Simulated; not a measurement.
# K2In2Te4, PBE: a self-consistent calculation at fixed positions

Program: an electronic-structure code (development build), plane waves with its own PAW datasets. The cell is a known structure type with other elements put in, at an estimated volume. It was generated, and needn't be a real material.

## Input

Lengths are in Å, energies in eV and positions fractional. Keys for the starting density, mixing and convergence are left out.

```yaml
crystal:
  lattice:
    - [-4.38263, 4.38263, 3.824937]
    - [4.38263, -4.38263, 3.824937]
    - [4.38263, 4.38263, -3.824937]
  atoms:
    - { symbol: K, position: [0.25, 0.25, 0.0] }
    - { symbol: K, position: [0.75, 0.75, 0.0] }
    - { symbol: In, position: [0.75, 0.25, 0.5] }
    - { symbol: In, position: [0.25, 0.75, 0.5] }
    - { symbol: Te, position: [0.68, 0.18, 0.86] }
    - { symbol: Te, position: [0.18, 0.32, 0.5] }
    - { symbol: Te, position: [0.32, 0.82, 0.14] }
    - { symbol: Te, position: [0.82, 0.68, 0.5] }
kpoints:
  mp_grid: { grid: [3, 3, 3], shift: [0.5, 0.5, 0.5] }
magnetization:
  spin_polarized: false
scf:
  occupations: { method: fermi_dirac }
  lower_state_search: "off"
hamiltonian:
  pseudopotentials: { kind: paw }
  xc: pbe
basis:
  ecutwfc: 420
```

## Result

- Free energy: -42196.6369 eV per cell, -5274.5796 eV per atom (its zero depends on the PAW datasets)
- Energy extrapolated to zero smearing: -42196.6354 eV per cell
- Valence electrons: 108
- k-points at the start of the run: 6
- Spin: not polarised

Electrons near each atom are the smooth valence density's integral over a sphere (radii in Å: K 1.40, In 1.40, Te 1.40). The spheres may overlap, only waves up to 11 Å⁻¹ are summed, and the values aren't ionic charges.

| Atom | Electrons |
|---|---|
| K 1 | 7.81 |
| K 2 | 7.81 |
| In 3 | 11.32 |
| In 4 | 11.32 |
| Te 5 | 14.08 |
| Te 6 | 14.08 |
| Te 7 | 14.08 |
| Te 8 | 14.08 |

Long-wave Fourier components of the smooth valence density, as its integral over the cell times exp(-iG·r), in electrons:

| h k l | d, Å | Re | Im |
|---|---|---|---|
| 0 0 1 | 6.198 | -17.3 | 0.00 |
| 1 -1 0 | 6.198 | -17.3 | 0.00 |
| 1 -1 -1 | 4.383 | 1.37 | 0.00 |
| 1 -1 1 | 4.383 | 1.37 | 0.00 |
| 1 1 -1 | 3.825 | 15.4 | 0.00 |
| 0 1 1 | 3.489 | 29.6 | 0.00 |
| 1 -2 0 | 3.489 | -29.6 | 0.00 |
| 2 -1 -1 | 3.489 | -29.6 | 0.00 |
| 0 1 -2 | 3.489 | -29.6 | 0.00 |
| 1 0 1 | 3.489 | -29.6 | 0.00 |
| 1 0 -2 | 3.489 | 29.6 | 0.00 |
| 1 -2 1 | 3.489 | 29.6 | 0.00 |
| 2 -1 0 | 3.489 | 29.6 | 0.00 |
| 0 2 -1 | 3.255 | -2.02 | 0.00 |

This state isn't known to be the ground state.
